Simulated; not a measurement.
# Be8B2, a composed functional: a self-consistent calculation at fixed positions

Program: an electronic-structure code (development build), plane waves with its own PAW datasets. The cell is strained, with displaced atoms. It was generated, and needn't be a real material.

## Input

Lengths are in Å, energies in eV and positions fractional. Keys for the starting density, mixing and convergence are left out.

```yaml
crystal:
  lattice:
    - [3.268984, 0.078555, -0.081579]
    - [0.078555, 3.468087, -0.076833]
    - [-0.170713, -0.160782, 7.186718]
  atoms:
    - { symbol: Be, position: [0.959925, 0.984947, 0.994414] }
    - { symbol: Be, position: [0.51673, 0.44939, 0.012486] }
    - { symbol: Be, position: [0.956681, 0.513545, 0.464481] }
    - { symbol: Be, position: [0.50019, 0.021126, 0.5247] }
    - { symbol: B, position: [0.986032, 0.521393, 0.16816] }
    - { symbol: B, position: [0.485128, 0.02056, 0.830717] }
    - { symbol: Be, position: [0.999311, 0.006295, 0.294561] }
    - { symbol: Be, position: [0.463268, 0.509447, 0.280517] }
    - { symbol: Be, position: [0.460854, 0.475517, 0.676029] }
    - { symbol: Be, position: [0.978332, 0.997451, 0.687628] }
kpoints:
  mp_grid: { grid: [4, 3, 2], shift: [0, 0, 0] }
magnetization:
  spin_polarized: false
scf:
  occupations: { method: cold, width: 0.0102 }
hamiltonian:
  pseudopotentials: { kind: paw }
  xc:
    exchange: pbe
    correlation: pbe
    exx: { coeff: 0.385, omega: 0.322 }
basis:
  ecutwfc: 420
```

## Result

The hybrid ran on the mesh above. Its free energy and density were then corrected to a 6×5×3 mesh, by adding the change that a PBE run showed between the two meshes.

- Free energy: -1054.1001 eV per cell, -105.4100 eV per atom (its zero depends on the PAW datasets)
- Valence electrons: 22
- k-points at the start of the run: 14
- Spin: not polarised

Electrons near each atom are the smooth valence density's integral over a sphere (radii in Å: Be 1.31, B 1.15). The spheres may overlap, only waves up to 11 Å⁻¹ are summed, and the values aren't ionic charges.

| Atom | Electrons |
|---|---|
| Be 1 | 2.35 |
| Be 2 | 2.48 |
| Be 3 | 2.45 |
| Be 4 | 2.50 |
| B 5 | 3.30 |
| B 6 | 3.10 |
| Be 7 | 2.46 |
| Be 8 | 2.79 |
| Be 9 | 2.40 |
| Be 10 | 2.60 |

Long-wave Fourier components of the smooth valence density, as its integral over the cell times exp(-iG·r), in electrons:

| h k l | d, Å | Re | Im |
|---|---|---|---|
| 0 0 1 | 7.175 | 0.52 | -0.35 |
| 0 0 2 | 3.588 | -1.27 | -0.54 |
| 0 1 0 | 3.463 | 0.00 | -0.34 |
| 1 0 0 | 3.264 | 0.00 | 0.24 |
| 0 1 -1 | 3.172 | -0.55 | -3.34 |
| 0 1 1 | 3.068 | 0.49 | 2.99 |
| 1 0 -1 | 3.025 | -0.16 | 2.84 |
| 1 0 1 | 2.919 | 0.15 | -2.39 |
| 0 1 -2 | 2.547 | -0.11 | -1.92 |
| 1 0 -2 | 2.473 | -0.21 | 1.69 |
| 0 1 2 | 2.440 | 0.22 | 1.49 |
| 1 1 0 | 2.430 | -0.87 | 0.56 |
| 0 0 3 | 2.392 | -1.11 | 0.23 |
| 1 0 2 | 2.359 | 0.02 | -0.86 |

This state isn't known to be the ground state.
